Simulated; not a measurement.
# Pd3Ti3Si3, a composed functional: a self-consistent calculation at fixed positions

Program: an electronic-structure code (development build), plane waves with its own PAW datasets. The cell is a known structure type with other elements put in, at an estimated volume. It was generated, and needn't be a real material.

## Input

Lengths are in Å, energies in eV and positions fractional. Keys for the starting density, mixing and convergence are left out.

```yaml
crystal:
  lattice:
    - [6.502048, 0.0, 0.0]
    - [-3.251024, 5.630943, 0.0]
    - [0.0, 0.0, 3.643234]
  atoms:
    - { symbol: Pd, position: [0.2585, 0.0, 0.5] }
    - { symbol: Pd, position: [0.7415, 0.7415, 0.5] }
    - { symbol: Pd, position: [0.0, 0.2585, 0.5] }
    - { symbol: Ti, position: [0.5863, 0.0, 0.0] }
    - { symbol: Ti, position: [0.4137, 0.4137, 0.0] }
    - { symbol: Ti, position: [0.0, 0.5863, 0.0] }
    - { symbol: Si, position: [0.33333, 0.66667, 0.5] }
    - { symbol: Si, position: [0.66667, 0.33333, 0.5] }
    - { symbol: Si, position: [0.0, 0.0, 0.0] }
kpoints:
  mp_grid: { grid: [3, 3, 5], shift: [0.0, 0.0, 0.0] }
magnetization:
  spin_polarized: false
scf:
  occupations: { method: fermi_dirac }
  lower_state_search: "off"
hamiltonian:
  pseudopotentials: { kind: paw }
  xc: { exchange: { slater: 0.57, pbe: 0.43 }, correlation: lda }
basis:
  ecutwfc: 420
```

## Result

- Free energy: -30096.4682 eV per cell, -3344.0520 eV per atom (its zero depends on the PAW datasets)
- Energy extrapolated to zero smearing: -30096.3866 eV per cell
- Valence electrons: 102
- k-points at the start of the run: 9
- Spin: not polarised

Electrons near each atom are the smooth valence density's integral over a sphere (radii in Å: Pd 1.40, Ti 1.40, Si 1.40). The spheres may overlap, only waves up to 11 Å⁻¹ are summed, and the values aren't ionic charges.

| Atom | Electrons |
|---|---|
| Pd 1 | 17.65 |
| Pd 2 | 17.65 |
| Pd 3 | 17.65 |
| Ti 4 | 10.91 |
| Ti 5 | 10.91 |
| Ti 6 | 10.91 |
| Si 7 | 3.80 |
| Si 8 | 3.80 |
| Si 9 | 3.85 |

Long-wave Fourier components of the smooth valence density, as the integral over the cell of the density times exp(-iG·r), in electrons:

| h k l | d, Å | Re | Im |
|---|---|---|---|
| 1 0 0 | 5.631 | 6.78 | 0.00 |
| 1 -1 0 | 5.631 | 6.78 | 0.00 |
| 0 1 0 | 5.631 | 6.78 | 0.00 |
| 0 0 1 | 3.643 | -16.4 | 0.00 |
| 1 1 0 | 3.251 | -19.2 | -11.2 |
| 1 -2 0 | 3.251 | -19.2 | -11.2 |
| 2 -1 0 | 3.251 | -19.2 | 11.2 |
| 0 1 1 | 3.059 | -13.5 | 0.00 |
| 0 1 -1 | 3.059 | -13.5 | 0.00 |
| 1 0 1 | 3.059 | -13.5 | 0.00 |
| 1 0 -1 | 3.059 | -13.5 | 0.00 |
| 1 -1 1 | 3.059 | -13.5 | 0.00 |
| 1 -1 -1 | 3.059 | -13.5 | 0.00 |
| 2 0 0 | 2.816 | 2.35 | 0.00 |

This state isn't known to be the ground state.
